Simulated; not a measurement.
# Na4HgP2W4Hf2, PBEsol: a self-consistent calculation at fixed positions

Program: an electronic-structure code (development build), plane waves with its own PAW datasets. The cell is a stack of two films. It was generated, and needn't be a real material.

## Input

Lengths are in Å, energies in eV and positions fractional. Keys for the starting density, mixing and convergence are left out.

```yaml
crystal:
  lattice:
    - [5.070751, -0.101699, -0.075202]
    - [-2.4473, -4.327303, 0.070468]
    - [-0.187575, -0.094663, 12.802598]
  atoms:
    - { symbol: Na, position: [0.098525, 0.178193, 0.072031] }
    - { symbol: Na, position: [0.769455, 0.518659, 0.534846] }
    - { symbol: Hg, position: [0.448972, 0.866409, 0.307316] }
    - { symbol: P, position: [0.438693, 0.854215, 0.474638] }
    - { symbol: P, position: [0.448064, 0.867261, 0.132292] }
    - { symbol: Na, position: [0.110423, 0.189336, 0.431213] }
    - { symbol: Na, position: [0.77728, 0.535205, 0.178989] }
    - { symbol: W, position: [0.584371, 0.810184, 0.676711] }
    - { symbol: W, position: [0.09187, 0.82959, 0.683888] }
    - { symbol: W, position: [0.07705, 0.331313, 0.685948] }
    - { symbol: W, position: [0.92616, 0.989504, 0.864658] }
    - { symbol: Hf, position: [0.599621, 0.323271, 0.821434] }
    - { symbol: Hf, position: [0.255378, 0.649699, 0.916501] }
kpoints:
  mp_grid: { grid: [4, 4, 2], shift: [0.5, 0.0, 0.5] }
magnetization:
  spin_polarized: false
scf:
  occupations: { method: fermi_dirac }
  lower_state_search: "off"
hamiltonian:
  pseudopotentials: { kind: paw }
  xc: pbesol
basis:
  ecutwfc: 420
```

## Result

- Free energy: -93267.5347 eV per cell, -7174.4257 eV per atom (its zero depends on the PAW datasets)
- Energy extrapolated to zero smearing: -93267.3738 eV per cell
- Valence electrons: 174
- k-points at the start of the run: 16
- Spin: not polarised

Electrons near each atom are the smooth valence density's integral over a sphere (radii in Å: Na 1.40, Hg 1.40, P 1.39, W 1.40, Hf 1.40). The spheres may overlap, only waves up to 11 Å⁻¹ are summed, and the values aren't ionic charges.

| Atom | Electrons |
|---|---|
| Na 1 | 8.42 |
| Na 2 | 8.60 |
| Hg 3 | 19.02 |
| P 4 | 4.79 |
| P 5 | 4.58 |
| Na 6 | 8.29 |
| Na 7 | 8.26 |
| W 8 | 12.79 |
| W 9 | 12.93 |
| W 10 | 12.88 |
| W 11 | 12.50 |
| Hf 12 | 23.99 |
| Hf 13 | 23.91 |

Long-wave Fourier components of the smooth valence density, as its integral over the cell times exp(-iG·r), in electrons:

| h k l | d, Å | Re | Im |
|---|---|---|---|
| 0 0 1 | 12.797 | 11.9 | 46.5 |
| 0 0 2 | 6.399 | -25.4 | 22.3 |
| 1 0 0 | 4.463 | -6.77 | -10.8 |
| 0 1 0 | 4.375 | -2.16 | 13.6 |
| 1 -1 0 | 4.309 | -15.6 | 9.06 |
| 0 0 3 | 4.266 | -5.35 | 8.80 |
| 1 0 -1 | 4.239 | 4.50 | -19.1 |
| 1 0 1 | 4.191 | -2.70 | 0.20 |
| 0 1 1 | 4.160 | -1.30 | -15.1 |
| 1 -1 -1 | 4.126 | -11.0 | -3.59 |
| 0 1 -1 | 4.120 | -17.0 | 10.8 |
| 1 -1 1 | 4.043 | 2.54 | 6.11 |
| 1 0 -2 | 3.693 | 5.77 | 4.31 |
| 0 1 2 | 3.638 | -5.62 | 1.42 |

This state isn't known to be the ground state.
